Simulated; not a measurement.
# Sr2Se2F2, HSE06: a self-consistent calculation at fixed positions

Program: an electronic-structure code (development build), plane waves with its own PAW datasets. The cell is a known structure type with other elements put in, at an estimated volume. It was generated, and needn't be a real material.

## Input

Lengths are in Å, energies in eV and positions fractional. Keys for the starting density, mixing and convergence are left out.

```yaml
crystal:
  lattice:
    - [2.998688, 3.05393, 0.0]
    - [2.998688, -3.05393, 0.0]
    - [1.734899, 0.0, -7.05632]
  atoms:
    - { symbol: Sr, position: [0.30035, 0.30035, 0.78892] }
    - { symbol: Sr, position: [0.69965, 0.69965, 0.21108] }
    - { symbol: Se, position: [0.86221, 0.86221, 0.61727] }
    - { symbol: Se, position: [0.13779, 0.13779, 0.38273] }
    - { symbol: F, position: [0.2581, 0.7419, 0.0] }
    - { symbol: F, position: [0.7419, 0.2581, 0.0] }
kpoints:
  mp_grid: { grid: [3, 3, 2], shift: [0, 0, 0] }
magnetization:
  spin_polarized: false
scf:
  occupations: { method: methfessel_paxton, width: 0.0403 }
hamiltonian:
  pseudopotentials: { kind: paw }
  xc: hse06
basis:
  ecutwfc: 420
```

## Result

The hybrid ran on the mesh above. Its free energy and density were then corrected to a 4×4×3 mesh, by adding the change that a PBE run showed between the two meshes.

- Free energy: -19660.5481 eV per cell, -3276.7580 eV per atom (its zero depends on the PAW datasets)
- Valence electrons: 66
- k-points at the start of the run: 8
- Spin: not polarised

Electrons near each atom are the smooth valence density's integral over a sphere (radii in Å: Sr 1.40, Se 1.40, F 0.96). The spheres may overlap, only waves up to 11 Å⁻¹ are summed, and the values aren't ionic charges.

| Atom | Electrons |
|---|---|
| Sr 1 | 7.96 |
| Sr 2 | 7.96 |
| Se 3 | 15.43 |
| Se 4 | 15.43 |
| F 5 | 6.73 |
| F 6 | 6.73 |

Long-wave Fourier components of the smooth valence density, as its integral over the cell times exp(-iG·r), in electrons:

| h k l | d, Å | Re | Im |
|---|---|---|---|
| 0 0 1 | 7.056 | -4.34 | 0.00 |
| 0 1 0 | 4.215 | 12.3 | 0.00 |
| 1 0 0 | 4.215 | 12.3 | 0.00 |
| 0 1 1 | 3.930 | -15.4 | 0.00 |
| 1 0 1 | 3.930 | -15.4 | 0.00 |
| 0 0 2 | 3.528 | 4.52 | 0.00 |
| 0 1 -1 | 3.371 | -10.2 | 0.00 |
| 1 0 -1 | 3.371 | -10.2 | 0.00 |
| 1 -1 0 | 3.054 | 20.1 | 0.00 |
| 0 1 2 | 2.970 | 23.7 | 0.00 |
| 1 0 2 | 2.970 | 23.7 | 0.00 |
| 1 1 1 | 2.952 | -7.67 | 0.00 |
| 1 1 0 | 2.912 | 0.19 | 0.00 |
| 1 -1 1 | 2.803 | -23.9 | 0.00 |

This state isn't known to be the ground state.
